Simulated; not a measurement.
# NiF6W, r2SCAN with spin-orbit coupling: a self-consistent calculation at fixed positions

Program: an electronic-structure code (development build), plane waves with its own PAW datasets. The cell is a known structure type with other elements put in, at an estimated volume. It was generated, and needn't be a real material.

## Input

Lengths are in Å, energies in eV and positions fractional. Keys for the starting density, mixing and convergence are left out.

```yaml
crystal:
  lattice:
    - [4.962916, 0.0, 0.0]
    - [-2.481458, 4.298016, 0.0]
    - [-2.481458, 1.432672, 4.590446]
  atoms:
    - { symbol: Ni, position: [0.5, 0.5, 0.5], spin: 2, spin_axis: [-0.12884, -0.83162, 0.54019] }
    - { symbol: F, position: [0.242, 0.118, 0.751] }
    - { symbol: F, position: [0.882, 0.373, 0.751] }
    - { symbol: F, position: [0.627, 0.758, 0.751] }
    - { symbol: F, position: [0.758, 0.882, 0.249] }
    - { symbol: F, position: [0.118, 0.627, 0.249] }
    - { symbol: F, position: [0.373, 0.242, 0.249] }
    - { symbol: W, position: [0.0, 0.0, 0.0], spin: 1, spin_axis: [-0.12884, -0.83162, 0.54019] }
kpoints:
  mp_grid: { grid: [5, 5, 4], shift: [0.5, 0.5, 0.5] }
magnetization:
  noncollinear: true
  spin_orbit: true
scf:
  occupations: { method: fermi_dirac }
hamiltonian:
  pseudopotentials: { kind: paw_fr }
  xc: r2scan
basis:
  ecutwfc: 500
```

## Result

- Free energy: -21077.2691 eV per cell, -2634.6586 eV per atom (its zero depends on the PAW datasets)
- Energy extrapolated to zero smearing: -21077.2539 eV per cell
- Valence electrons: 74
- k-points at the start of the run: 50
- Spin: spinor wavefunctions
- Total spin moment of the cell: about (0.0, 0.0, 0.0) μB

Electrons near each atom are the smooth valence density's integral over a sphere (radii in Å: Ni 1.38, F 0.96, W 1.40). The spheres may overlap, only waves up to 11 Å⁻¹ are summed, and the values aren't ionic charges. The spin moments are the program's own, under a smooth weight round each atom that overlaps its neighbours', so an atom can show some of a neighbour's spin and they needn't add up to the total.

| Atom | Electrons | Spin moment (x, y, z), μB |
|---|---|---|
| Ni 1 | 17.80 | -0.20, -1.33, 0.87 |
| F 2 | 6.82 | 0.01, 0.05, -0.03 |
| F 3 | 6.82 | 0.01, 0.05, -0.03 |
| F 4 | 6.82 | 0.01, 0.06, -0.03 |
| F 5 | 6.82 | 0.01, 0.05, -0.03 |
| F 6 | 6.82 | 0.01, 0.05, -0.03 |
| F 7 | 6.82 | 0.01, 0.06, -0.03 |
| W 8 | 13.35 | 0.15, 0.96, -0.60 |

Long-wave Fourier components of the smooth valence density, as its integral over the cell times exp(-iG·r), in electrons:

| h k l | d, Å | Re | Im |
|---|---|---|---|
| 0 0 1 | 4.590 | -5.22 | 0.00 |
| 0 1 0 | 4.103 | -4.60 | 0.00 |
| 1 0 0 | 4.103 | -4.60 | 0.00 |
| 1 -1 -1 | 4.103 | -4.59 | 0.00 |
| 0 1 1 | 3.646 | 27.7 | 0.00 |
| 1 0 -1 | 3.646 | 27.7 | 0.00 |
| 1 -1 0 | 3.646 | 27.7 | 0.00 |
| 0 1 -1 | 2.687 | 15.1 | 0.00 |
| 1 0 1 | 2.687 | 15.1 | 0.00 |
| 1 -1 -2 | 2.687 | 15.1 | 0.00 |
| 1 1 0 | 2.482 | 4.11 | 0.00 |
| 1 -2 -1 | 2.482 | 4.12 | 0.00 |
| 2 -1 -1 | 2.482 | 4.12 | 0.00 |
| 0 1 2 | 2.319 | -7.22 | 0.00 |

This state isn't known to be the ground state.
